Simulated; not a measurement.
# Nb, PBE: a self-consistent calculation at fixed positions

Program: an electronic-structure code (development build), plane waves with its own PAW datasets. The system is an isolated atom, molecule or cluster in a periodic box.

## Input

Lengths are in Å, energies in eV and positions fractional. Keys for the starting density, mixing and convergence are left out.

```yaml
crystal:
  lattice:
    - [5.727102, 0.0, 0.0]
    - [0.0, 8.646103, 0.0]
    - [0.0, 0.0, 6.730219]
  atoms:
    - { symbol: Nb, position: [0.924927, 0.664169, 0.107177] }
kpoints:
  mp_grid: { grid: [1, 1, 1], shift: [0.0, 0.0, 0.0] }
magnetization:
  spin_polarized: false
scf:
  occupations: { method: fermi_dirac }
  lower_state_search: "off"
hamiltonian:
  pseudopotentials: { kind: paw }
  xc: pbe
basis:
  ecutwfc: 420
```

## Result

- Free energy: -4543.9420 eV per cell, -4543.9420 eV per atom (its zero depends on the PAW datasets)
- Energy extrapolated to zero smearing: -4543.6298 eV per cell
- Valence electrons: 13
- k-points at the start of the run: 1
- Spin: not polarised

Electrons near each atom are the smooth valence density's integral over a sphere (radii in Å: Nb 1.40). The spheres may overlap, only waves up to 11 Å⁻¹ are summed, and the values aren't ionic charges.

| Atom | Electrons |
|---|---|
| Nb 1 | 10.75 |

Long-wave Fourier components of the smooth valence density, as its integral over the cell times exp(-iG·r), in electrons:

| h k l | d, Å | Re | Im |
|---|---|---|---|
| 0 1 0 | 8.646 | -6.02 | 10.1 |
| 0 0 1 | 6.730 | 8.55 | -6.83 |
| 1 0 0 | 5.727 | 9.09 | 4.64 |
| 0 1 1 | 5.311 | 1.34 | 9.96 |
| 0 1 -1 | 5.311 | -9.41 | 3.52 |
| 1 1 0 | 4.775 | -7.99 | 5.01 |
| 1 -1 0 | 4.775 | -0.64 | -9.41 |
| 1 0 1 | 4.362 | 8.76 | -1.79 |
| 1 0 -1 | 4.362 | 3.69 | 8.14 |
| 0 2 0 | 4.323 | -4.31 | -8.03 |
| 1 1 1 | 3.894 | -2.76 | 7.86 |
| 1 1 -1 | 3.894 | -8.27 | -0.94 |
| 1 -1 1 | 3.894 | -5.62 | -6.14 |
| 1 -1 -1 | 3.894 | 4.74 | -6.85 |

This state isn't known to be the ground state.
